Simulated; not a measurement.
# EuP2Mn2, r2SCAN +U: a self-consistent calculation at fixed positions

Program: an electronic-structure code (development build), plane waves with its own PAW datasets. The cell matches entry 1525183 of the Crystallography Open Database, at 0.998 times its volume per atom.

## Input

Lengths are in Å, energies in eV and positions fractional. Keys for the starting density, mixing and convergence are left out.

```yaml
crystal:
  lattice:
    - [4.14053284, 0.0, 0.0]
    - [-2.07026642, 3.58580338, 0.0]
    - [0.0, 0.0, 7.02981124]
  atoms:
    - { symbol: Eu, position: [0.0, 0.0, 0.0], spin: 7.0 }
    - { symbol: P, position: [0.3333, 0.6667, 0.26] }
    - { symbol: P, position: [0.6667, 0.3333, 0.74] }
    - { symbol: Mn, position: [0.3333, 0.6667, 0.62], spin: -4.5 }
    - { symbol: Mn, position: [0.6667, 0.3333, 0.38], spin: 4.5 }
kpoints:
  mp_grid: { grid: [5, 5, 3], shift: [0.0, 0.0, 0.0] }
magnetization:
  spin_polarized: true
scf:
  occupations: { method: fermi_dirac, width: 0.0118 }
hamiltonian:
  pseudopotentials: { kind: paw }
  xc: r2scan
  hubbard:
    projectors: all-electron-ortho-atomic
    sites:
      - { species: Eu, l: f, u_eff: 5.14 }
      - { species: Mn, l: d, u_eff: 1.17 }
basis:
  ecutwfc: 500
```

## Result

- Free energy: -18110.5254 eV per cell, -3622.1051 eV per atom (its zero depends on the PAW datasets)
- Energy extrapolated to zero smearing: -18110.5254 eV per cell
- Valence electrons: 57
- k-points at the start of the run: 24
- Spin: collinear
- Total spin moment of the cell: about 7.0 μB

Electrons near each atom are the smooth valence density's integral over a sphere (radii in Å: Eu 1.40, P 1.39, Mn 1.40). The spheres may overlap, only waves up to 11 Å⁻¹ are summed, and the values aren't ionic charges. The spin moments are the program's own, from other spheres that don't overlap.

| Atom | Electrons | Spin moment, μB |
|---|---|---|
| Eu 1 | 14.89 | 6.89 |
| P 2 | 4.72 | -0.03 |
| P 3 | 4.71 | -0.03 |
| Mn 4 | 14.11 | -4.18 |
| Mn 5 | 14.11 | 4.17 |

Long-wave Fourier components of the smooth valence density, as its integral over the cell times exp(-iG·r), in electrons:

| h k l | d, Å | Re | Im |
|---|---|---|---|
| 0 0 1 | 7.030 | -5.68 | 0.01 |
| 1 -1 0 | 3.586 | -2.67 | 0.00 |
| 0 1 0 | 3.586 | -2.65 | 0.00 |
| 1 0 0 | 3.586 | -2.65 | 0.00 |
| 0 0 2 | 3.515 | 7.57 | 0.01 |
| 1 -1 1 | 3.194 | 9.25 | 0.00 |
| 1 -1 -1 | 3.194 | 27.3 | 0.00 |
| 0 1 1 | 3.194 | 9.24 | 0.00 |
| 0 1 -1 | 3.194 | 27.3 | 0.00 |
| 1 0 1 | 3.194 | 27.3 | 0.00 |
| 1 0 -1 | 3.194 | 9.24 | 0.00 |
| 1 -1 2 | 2.510 | 24.4 | 0.00 |
| 1 -1 -2 | 2.510 | -6.83 | 0.00 |
| 0 1 2 | 2.510 | 24.4 | -0.01 |

This state isn't known to be the ground state.
